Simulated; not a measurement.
# Cl, r2SCAN: a self-consistent calculation at fixed positions

Program: an electronic-structure code (development build), plane waves with its own PAW datasets. The system is an isolated atom, molecule or cluster in a periodic box.

## Input

Lengths are in Å, energies in eV and positions fractional. Keys for the starting density, mixing and convergence are left out.

```yaml
crystal:
  lattice:
    - [8.680595, 0.0, 0.0]
    - [0.0, 11.863731, 0.0]
    - [0.0, 0.0, 10.47788]
  atoms:
    - { symbol: Cl, position: [0.240178, 0.867576, 0.395173] }
kpoints:
  mp_grid: { grid: [1, 1, 1], shift: [0.0, 0.0, 0.0] }
magnetization:
  spin_polarized: false
scf:
  occupations: { method: fermi_dirac, width: 0.0273 }
  lower_state_search: "off"
hamiltonian:
  pseudopotentials: { kind: paw }
  xc: r2scan
basis:
  ecutwfc: 500
```

## Result

- Free energy: -1081.6379 eV per cell, -1081.6379 eV per atom (its zero depends on the PAW datasets)
- Energy extrapolated to zero smearing: -1081.6010 eV per cell
- Valence electrons: 7
- k-points at the start of the run: 1
- Spin: not polarised

Electrons near each atom are the smooth valence density's integral over a sphere (radii in Å: Cl 1.28). The spheres may overlap, only waves up to 11 Å⁻¹ are summed, and the values aren't ionic charges.

| Atom | Electrons |
|---|---|
| Cl 1 | 5.83 |

Long-wave Fourier components of the smooth valence density, as its integral over the cell times exp(-iG·r), in electrons:

| h k l | d, Å | Re | Im |
|---|---|---|---|
| 0 1 0 | 11.864 | 4.49 | 4.93 |
| 0 0 1 | 10.478 | -5.21 | -4.03 |
| 1 0 0 | 8.681 | 0.40 | -6.39 |
| 0 1 1 | 7.854 | -0.50 | -6.25 |
| 0 1 -1 | 7.854 | -6.18 | -1.08 |
| 1 1 0 | 7.006 | 4.76 | -3.82 |
| 1 -1 0 | 7.006 | -4.25 | -4.38 |
| 1 0 1 | 6.685 | -3.97 | 4.53 |
| 1 0 -1 | 6.685 | 3.39 | 4.98 |
| 0 2 0 | 5.932 | -0.54 | 5.76 |
| 1 1 1 | 5.824 | -5.74 | 0.11 |
| 1 1 -1 | 5.824 | -1.34 | 5.58 |
| 1 -1 1 | 5.824 | 0.64 | 5.71 |
| 1 -1 -1 | 5.824 | 5.69 | 0.81 |

This state isn't known to be the ground state.
